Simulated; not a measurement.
# Ba3In2Cl2O5, PBE: a self-consistent calculation at fixed positions

Program: an electronic-structure code (development build), plane waves with its own PAW datasets. The cell is strained, with displaced atoms. It was generated, and needn't be a real material.

## Input

Lengths are in Å, energies in eV and positions fractional. Keys for the starting density, mixing and convergence are left out.

```yaml
crystal:
  lattice:
    - [0.099965, 4.275698, 0.03149]
    - [4.192979, 0.099965, -0.036026]
    - [2.252481, 2.09517, -12.508571]
  atoms:
    - { symbol: Ba, position: [0.491828, 0.518018, 0.997714] }
    - { symbol: Ba, position: [0.357357, 0.363144, 0.325928] }
    - { symbol: Ba, position: [0.670772, 0.679668, 0.677962] }
    - { symbol: In, position: [0.113683, 0.089514, 0.833855] }
    - { symbol: In, position: [0.899207, 0.915677, 0.167823] }
    - { symbol: Cl, position: [0.203153, 0.21418, 0.59089] }
    - { symbol: Cl, position: [0.768614, 0.80697, 0.414643] }
    - { symbol: O, position: [0.623988, 0.112563, 0.803503] }
    - { symbol: O, position: [0.124849, 0.621097, 0.807489] }
    - { symbol: O, position: [0.406526, 0.891157, 0.187158] }
    - { symbol: O, position: [0.94237, 0.410271, 0.182484] }
    - { symbol: O, position: [0.97289, 0.966905, 0.994206] }
kpoints:
  mp_grid: { grid: [4, 5, 2], shift: [0.0, 0.5, 0.5] }
magnetization:
  spin_polarized: false
scf:
  occupations: { method: fermi_dirac }
  lower_state_search: "off"
hamiltonian:
  pseudopotentials: { kind: paw }
  xc: pbe
basis:
  ecutwfc: 420
```

## Result

- Free energy: -34053.9626 eV per cell, -2837.8302 eV per atom (its zero depends on the PAW datasets)
- Energy extrapolated to zero smearing: -34053.9626 eV per cell
- Valence electrons: 100
- k-points at the start of the run: 20
- Spin: not polarised

Electrons near each atom are the smooth valence density's integral over a sphere (radii in Å: Ba 1.40, In 1.40, Cl 1.28, O 0.95). The spheres may overlap, only waves up to 11 Å⁻¹ are summed, and the values aren't ionic charges.

| Atom | Electrons |
|---|---|
| Ba 1 | 7.33 |
| Ba 2 | 7.41 |
| Ba 3 | 7.44 |
| In 4 | 11.76 |
| In 5 | 11.67 |
| Cl 6 | 6.26 |
| Cl 7 | 6.26 |
| O 8 | 5.66 |
| O 9 | 5.68 |
| O 10 | 5.65 |
| O 11 | 5.66 |
| O 12 | 5.67 |

Long-wave Fourier components of the smooth valence density, as its integral over the cell times exp(-iG·r), in electrons:

| h k l | d, Å | Re | Im |
|---|---|---|---|
| 0 0 1 | 12.504 | 16.6 | 0.89 |
| 0 0 2 | 6.252 | -18.2 | -0.28 |
| 1 0 0 | 4.221 | 10.9 | -0.32 |
| 1 0 1 | 4.200 | 14.6 | -0.22 |
| 0 0 3 | 4.168 | -15.6 | -1.07 |
| 0 1 1 | 4.143 | 13.3 | 2.85 |
| 0 1 0 | 4.120 | 12.5 | 2.79 |
| 1 0 -1 | 3.826 | 2.42 | -0.79 |
| 1 0 2 | 3.778 | 4.74 | -0.53 |
| 0 1 2 | 3.770 | 3.22 | 0.86 |
| 0 1 -1 | 3.717 | 1.99 | 0.45 |
| 1 0 -2 | 3.273 | -8.71 | 3.00 |
| 0 1 3 | 3.240 | -8.44 | 1.12 |
| 1 0 3 | 3.224 | -7.02 | 3.42 |

This state isn't known to be the ground state.
